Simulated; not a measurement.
# Ca2I2F2, revPBE: a self-consistent calculation at fixed positions

Program: an electronic-structure code (development build), plane waves with its own PAW datasets. The cell is a known structure type with other elements put in, then strained and with its atoms displaced. It was generated, and needn't be a real material.

## Input

Lengths are in Å, energies in eV and positions fractional. Keys for the starting density, mixing and convergence are left out.

```yaml
crystal:
  lattice:
    - [4.302749, -0.012209, 0.010911]
    - [-0.012209, 4.08358, 0.03255]
    - [0.019104, 0.056992, 7.544206]
  atoms:
    - { symbol: Ca, position: [0.266742, 0.263093, 0.191222] }
    - { symbol: Ca, position: [0.743479, 0.749749, 0.805432] }
    - { symbol: I, position: [0.244741, 0.25513, 0.654102] }
    - { symbol: I, position: [0.747016, 0.742541, 0.35085] }
    - { symbol: F, position: [0.755837, 0.247435, 0.999903] }
    - { symbol: F, position: [0.240102, 0.759522, 0.005164] }
kpoints:
  mp_grid: { grid: [4, 5, 3], shift: [0.5, 0.0, 0.0] }
magnetization:
  spin_polarized: false
scf:
  occupations: { method: fermi_dirac }
  lower_state_search: "off"
hamiltonian:
  pseudopotentials: { kind: paw }
  xc: revpbe
total_charge: -1
basis:
  ecutwfc: 420
```

## Result

- Free energy: -20296.7740 eV per cell, -3382.7957 eV per atom (its zero depends on the PAW datasets)
- Energy extrapolated to zero smearing: -20296.7099 eV per cell
- Valence electrons: 69
- k-points at the start of the run: 30
- Spin: not polarised

Electrons near each atom are the smooth valence density's integral over a sphere (radii in Å: Ca 1.40, I 1.40, F 0.96). The spheres may overlap, only waves up to 11 Å⁻¹ are summed, and the values aren't ionic charges.

| Atom | Electrons |
|---|---|
| Ca 1 | 8.49 |
| Ca 2 | 8.49 |
| I 3 | 15.27 |
| I 4 | 15.27 |
| F 5 | 6.72 |
| F 6 | 6.72 |

Long-wave Fourier components of the smooth valence density, as its integral over the cell times exp(-iG·r), in electrons:

| h k l | d, Å | Re | Im |
|---|---|---|---|
| 0 0 1 | 7.543 | 1.77 | 0.14 |
| 1 0 0 | 4.303 | -0.24 | 0.05 |
| 0 1 0 | 4.083 | -1.11 | 0.00 |
| 0 0 2 | 3.772 | -5.85 | -0.35 |
| 1 0 1 | 3.746 | 7.17 | 0.48 |
| 1 0 -1 | 3.729 | -6.80 | -1.31 |
| 0 1 1 | 3.615 | 8.05 | 0.19 |
| 0 1 -1 | 3.568 | -6.37 | -1.03 |
| 1 -1 0 | 2.970 | 20.2 | 0.08 |
| 1 1 0 | 2.953 | -19.9 | 0.05 |
| 1 0 2 | 2.844 | -24.5 | 0.15 |
| 1 0 -2 | 2.829 | 26.6 | 0.66 |
| 0 1 2 | 2.792 | -23.5 | 0.50 |
| 1 -1 -1 | 2.771 | -16.7 | -0.88 |

This state isn't known to be the ground state.
